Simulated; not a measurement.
# Ba2CuWO6, PBE: a self-consistent calculation at fixed positions

Program: an electronic-structure code (development build), plane waves with its own PAW datasets. The cell is strained, with displaced atoms. It was generated, and needn't be a real material.

## Input

Lengths are in Å, energies in eV and positions fractional. Keys for the starting density, mixing and convergence are left out.

```yaml
crystal:
  lattice:
    - [-0.023645, 5.885251, 0.000332]
    - [5.68526, -0.023645, -0.074456]
    - [2.88859, 2.930545, -4.289754]
  atoms:
    - { symbol: Ba, position: [0.753039, 0.254668, 0.502802] }
    - { symbol: Ba, position: [0.258791, 0.743641, 0.497679] }
    - { symbol: Cu, position: [0.002344, 0.99586, 0.007638] }
    - { symbol: W, position: [0.512129, 0.504787, 0.98442] }
    - { symbol: O, position: [0.23153, 0.269328, 0.99995] }
    - { symbol: O, position: [0.273811, 0.760213, 0.999314] }
    - { symbol: O, position: [0.760741, 0.715147, 0.005644] }
    - { symbol: O, position: [0.709061, 0.238914, 0.01028] }
    - { symbol: O, position: [0.299067, 0.295868, 0.428101] }
    - { symbol: O, position: [0.714841, 0.728948, 0.568846] }
kpoints:
  mp_grid: { grid: [4, 4, 4], shift: [0.0, 0.5, 0.5] }
magnetization:
  spin_polarized: false
scf:
  occupations: { method: gaussian, width: 0.0891 }
hamiltonian:
  pseudopotentials: { kind: paw }
  xc: pbe
basis:
  ecutwfc: 420
```

## Result

- Free energy: -32320.4192 eV per cell, -3232.0419 eV per atom (its zero depends on the PAW datasets)
- Energy extrapolated to zero smearing: -32320.4089 eV per cell
- Valence electrons: 89
- k-points at the start of the run: 32
- Spin: not polarised

Electrons near each atom are the smooth valence density's integral over a sphere (radii in Å: Ba 1.40, Cu 1.40, W 1.40, O 0.95). The spheres may overlap, only waves up to 11 Å⁻¹ are summed, and the values aren't ionic charges.

| Atom | Electrons |
|---|---|
| Ba 1 | 7.37 |
| Ba 2 | 7.37 |
| Cu 3 | 18.39 |
| W 4 | 13.58 |
| O 5 | 5.65 |
| O 6 | 5.65 |
| O 7 | 5.67 |
| O 8 | 5.70 |
| O 9 | 5.71 |
| O 10 | 5.81 |

Long-wave Fourier components of the smooth valence density, as its integral over the cell times exp(-iG·r), in electrons:

| h k l | d, Å | Re | Im |
|---|---|---|---|
| 1 0 1 | 4.839 | 3.90 | -1.21 |
| 1 0 0 | 4.839 | 2.21 | 0.48 |
| 0 1 1 | 4.785 | 3.34 | -0.87 |
| 0 1 0 | 4.668 | 2.75 | 0.79 |
| 0 0 1 | 4.252 | 26.3 | -0.44 |
| 1 -1 0 | 4.105 | 24.9 | -1.06 |
| 1 1 1 | 4.072 | 24.8 | -1.80 |
| 1 -1 -1 | 2.982 | 20.1 | -2.17 |
| 1 1 2 | 2.969 | 19.7 | -0.36 |
| 2 0 1 | 2.943 | 19.8 | -3.63 |
| 1 -1 1 | 2.925 | 19.1 | -2.11 |
| 1 1 0 | 2.913 | 19.5 | 0.02 |
| 0 2 1 | 2.842 | 18.7 | -1.35 |
| 0 1 2 | 2.564 | 11.2 | -2.25 |

This state isn't known to be the ground state.
